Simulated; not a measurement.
# BaCrO6F2, a composed functional: a self-consistent calculation at fixed positions

Program: an electronic-structure code (development build), plane waves with its own PAW datasets. The cell is a known structure type with other elements put in, at an estimated volume. It was generated, and needn't be a real material.

## Input

Lengths are in Å, energies in eV and positions fractional. Keys for the starting density, mixing and convergence are left out.

```yaml
crystal:
  lattice:
    - [5.02658907, 0.0, 0.0]
    - [-2.51329503, 4.3531542, 0.0]
    - [-2.51329503, 1.45104776, 5.60348476]
  atoms:
    - { symbol: Ba, position: [0.5, 0.5, 0.5] }
    - { symbol: Cr, position: [0.0, 0.0, 0.0] }
    - { symbol: O, position: [0.1114, 0.44942, 0.77334] }
    - { symbol: O, position: [0.55058, 0.88864, 0.77334] }
    - { symbol: O, position: [0.11136, 0.8886, 0.77334] }
    - { symbol: O, position: [0.44942, 0.1114, 0.22666] }
    - { symbol: O, position: [0.88864, 0.55058, 0.22666] }
    - { symbol: O, position: [0.8886, 0.11136, 0.22666] }
    - { symbol: F, position: [0.26077, 0.73923, 0.78231] }
    - { symbol: F, position: [0.73923, 0.26077, 0.21769] }
kpoints:
  mp_grid: { grid: [4, 4, 3], shift: [0.0, 0.0, 0.0] }
magnetization:
  spin_polarized: false
scf:
  occupations: { method: fermi_dirac }
  lower_state_search: "off"
hamiltonian:
  pseudopotentials: { kind: paw }
  xc:
    exchange: { pbe: { weight: 1.0, kappa: 1.216, mu: 0.2087 } }
    correlation: lyp
basis:
  ecutwfc: 420
```

## Result

- Free energy: -14309.9770 eV per cell, -1430.9977 eV per atom (its zero depends on the PAW datasets)
- Energy extrapolated to zero smearing: -14309.8465 eV per cell
- Valence electrons: 74
- k-points at the start of the run: 17
- Spin: not polarised

Electrons near each atom are the smooth valence density's integral over a sphere (radii in Å: Ba 1.40, Cr 1.40, O 0.95, F 0.96). The spheres may overlap, only waves up to 11 Å⁻¹ are summed, and the values aren't ionic charges.

| Atom | Electrons |
|---|---|
| Ba 1 | 7.33 |
| Cr 2 | 13.60 |
| O 3 | 6.05 |
| O 4 | 6.05 |
| O 5 | 6.05 |
| O 6 | 6.05 |
| O 7 | 6.05 |
| O 8 | 6.05 |
| F 9 | 7.84 |
| F 10 | 7.84 |

Long-wave Fourier components of the smooth valence density, as its integral over the cell times exp(-iG·r), in electrons:

| h k l | d, Å | Re | Im |
|---|---|---|---|
| 0 0 1 | 5.604 | 12.5 | 0.00 |
| 1 -1 -1 | 4.214 | 10.9 | 0.00 |
| 0 1 0 | 4.214 | 10.9 | 0.00 |
| 1 0 0 | 4.214 | 10.9 | 0.00 |
| 1 0 -1 | 3.865 | -4.05 | 0.00 |
| 1 -1 0 | 3.865 | -4.05 | 0.00 |
| 0 1 1 | 3.865 | -4.05 | 0.00 |
| 0 1 -1 | 3.023 | 31.7 | 0.00 |
| 1 0 1 | 3.023 | 31.7 | 0.00 |
| 1 -1 -2 | 3.023 | 31.7 | 0.00 |
| 0 0 2 | 2.802 | -21.1 | 0.00 |
| 0 1 2 | 2.661 | -3.92 | 0.00 |
| 1 0 -2 | 2.661 | -3.92 | 0.00 |
| 1 -1 1 | 2.661 | -3.92 | 0.00 |

This state isn't known to be the ground state.
